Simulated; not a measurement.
# Hg2I4Y2As4Cu2, a composed functional: a self-consistent calculation at fixed positions

Program: an electronic-structure code (development build), plane waves with its own PAW datasets. The cell is a stack of two films. It was generated, and needn't be a real material.

## Input

Lengths are in Å, energies in eV and positions fractional. Keys for the starting density, mixing and convergence are left out.

```yaml
crystal:
  lattice:
    - [4.157178, 0.008096, -0.013002]
    - [0.021846, 11.297603, -0.018925]
    - [-0.027831, -0.015013, 8.906717]
  atoms:
    - { symbol: Hg, position: [0.229851, 0.791064, 0.144264] }
    - { symbol: Hg, position: [0.709939, 0.275343, 0.430289] }
    - { symbol: I, position: [0.755942, 0.927801, 0.145158] }
    - { symbol: I, position: [0.754623, 0.427005, 0.154502] }
    - { symbol: I, position: [0.233238, 0.157702, 0.416308] }
    - { symbol: I, position: [0.249319, 0.640413, 0.439822] }
    - { symbol: "Y", position: [0.521577, 0.737002, 0.6712] }
    - { symbol: "Y", position: [0.037035, 0.252057, 0.858723] }
    - { symbol: As, position: [0.536838, 0.47814, 0.843368] }
    - { symbol: As, position: [0.034398, 0.492879, 0.669437] }
    - { symbol: As, position: [0.066361, 0.826854, 0.86747] }
    - { symbol: As, position: [0.535731, 0.147271, 0.678117] }
    - { symbol: Cu, position: [0.489969, 0.007363, 0.862995] }
    - { symbol: Cu, position: [0.024294, 0.990808, 0.668032] }
kpoints:
  mp_grid: { grid: [4, 2, 2], shift: [0.5, 0.0, 0.5] }
magnetization:
  spin_polarized: false
scf:
  occupations: { method: fermi_dirac }
  lower_state_search: "off"
hamiltonian:
  pseudopotentials: { kind: paw }
  xc: { exchange: { rpbe: 0.34, slater: 0.66 }, correlation: pbesol }
basis:
  ecutwfc: 420
```

## Result

- Free energy: -96482.3173 eV per cell, -6891.5941 eV per atom (its zero depends on the PAW datasets)
- Energy extrapolated to zero smearing: -96482.2214 eV per cell
- Valence electrons: 228
- k-points at the start of the run: 8
- Spin: not polarised

Electrons near each atom are the smooth valence density's integral over a sphere (radii in Å: Hg 1.40, I 1.40, Y 1.40, As 1.40, Cu 1.40). The spheres may overlap, only waves up to 11 Å⁻¹ are summed, and the values aren't ionic charges.

| Atom | Electrons |
|---|---|
| Hg 1 | 18.74 |
| Hg 2 | 18.84 |
| I 3 | 15.20 |
| I 4 | 15.02 |
| I 5 | 15.36 |
| I 6 | 15.18 |
| Y 7 | 8.92 |
| Y 8 | 8.73 |
| As 9 | 13.87 |
| As 10 | 13.91 |
| As 11 | 14.11 |
| As 12 | 14.24 |
| Cu 13 | 18.43 |
| Cu 14 | 18.28 |

Long-wave Fourier components of the smooth valence density, as its integral over the cell times exp(-iG·r), in electrons:

| h k l | d, Å | Re | Im |
|---|---|---|---|
| 0 1 0 | 11.297 | 23.2 | -2.65 |
| 0 0 1 | 8.906 | -6.35 | 31.6 |
| 0 1 -1 | 7.006 | 5.22 | 13.7 |
| 0 1 1 | 6.983 | 16.5 | 43.3 |
| 0 2 0 | 5.649 | 10.3 | 11.6 |
| 0 2 -1 | 4.777 | 6.33 | 13.1 |
| 0 2 1 | 4.763 | 35.4 | 83.2 |
| 0 0 2 | 4.453 | -22.7 | -1.00 |
| 1 0 0 | 4.157 | -0.74 | -6.51 |
| 0 1 -2 | 4.148 | -34.2 | -3.75 |
| 0 1 2 | 4.138 | 17.3 | -11.4 |
| 1 1 0 | 3.906 | 32.2 | 3.50 |
| 1 -1 0 | 3.897 | -32.0 | -21.8 |
| 1 0 -1 | 3.776 | -14.9 | 13.4 |

This state isn't known to be the ground state.
